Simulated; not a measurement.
# MoKRb2F6, a composed functional: a self-consistent calculation at fixed positions

Program: an electronic-structure code (development build), plane waves with its own PAW datasets. The cell matches entry 1527539 of the Crystallography Open Database, at 1.005 times its volume per atom.

## Input

Lengths are in Å, energies in eV and positions fractional. Keys for the starting density, mixing and convergence are left out.

```yaml
crystal:
  lattice:
    - [0.0, 4.462401, 4.462401]
    - [4.462401, 0.0, 4.462401]
    - [4.462401, 4.462401, 0.0]
  atoms:
    - { symbol: Mo, position: [0.0, 0.0, 0.0] }
    - { symbol: K, position: [0.5, 0.5, 0.5] }
    - { symbol: Rb, position: [0.25, 0.25, 0.25] }
    - { symbol: Rb, position: [0.75, 0.75, 0.75] }
    - { symbol: F, position: [0.773, 0.227, 0.227] }
    - { symbol: F, position: [0.227, 0.773, 0.227] }
    - { symbol: F, position: [0.227, 0.773, 0.773] }
    - { symbol: F, position: [0.773, 0.227, 0.773] }
    - { symbol: F, position: [0.227, 0.227, 0.773] }
    - { symbol: F, position: [0.773, 0.773, 0.227] }
kpoints:
  mp_grid: { grid: [4, 4, 4], shift: [0.0, 0.0, 0.0] }
magnetization:
  spin_polarized: false
scf:
  occupations: { method: cold, width: 0.1367 }
  lower_state_search: "off"
hamiltonian:
  pseudopotentials: { kind: paw }
  xc: { exchange: r2scan, correlation: pbe }
basis:
  ecutwfc: 500
```

## Result

- Free energy: -17932.8118 eV per cell, -1793.2812 eV per atom (its zero depends on the PAW datasets)
- Energy extrapolated to zero smearing: -17932.7726 eV per cell
- Valence electrons: 83
- k-points at the start of the run: 8
- Spin: not polarised

Electrons near each atom are the smooth valence density's integral over a sphere (radii in Å: Mo 1.40, K 1.40, Rb 1.40, F 0.96). The spheres may overlap, only waves up to 11 Å⁻¹ are summed, and the values aren't ionic charges.

| Atom | Electrons |
|---|---|
| Mo 1 | 12.94 |
| K 2 | 7.98 |
| Rb 3 | 7.46 |
| Rb 4 | 7.46 |
| F 5 | 6.77 |
| F 6 | 6.77 |
| F 7 | 6.77 |
| F 8 | 6.77 |
| F 9 | 6.77 |
| F 10 | 6.77 |

Long-wave Fourier components of the smooth valence density, as its integral over the cell times exp(-iG·r), in electrons:

| h k l | d, Å | Re | Im |
|---|---|---|---|
| 0 0 1 | 5.153 | 9.53 | 0.00 |
| 0 1 0 | 5.153 | 9.53 | 0.00 |
| 1 0 0 | 5.153 | 9.53 | 0.00 |
| 1 1 1 | 5.153 | 9.53 | 0.00 |
| 0 1 1 | 4.462 | 18.2 | 0.00 |
| 1 0 1 | 4.462 | 18.2 | 0.00 |
| 1 1 0 | 4.462 | 18.2 | 0.00 |
| 0 1 -1 | 3.155 | 11.8 | 0.00 |
| 1 0 -1 | 3.155 | 11.8 | 0.00 |
| 1 1 2 | 3.155 | 11.8 | 0.00 |
| 1 2 1 | 3.155 | 11.8 | 0.00 |
| 1 -1 0 | 3.155 | 11.8 | 0.00 |
| 2 1 1 | 3.155 | 11.8 | 0.00 |
| 0 1 2 | 2.691 | 0.88 | 0.00 |

This state isn't known to be the ground state.
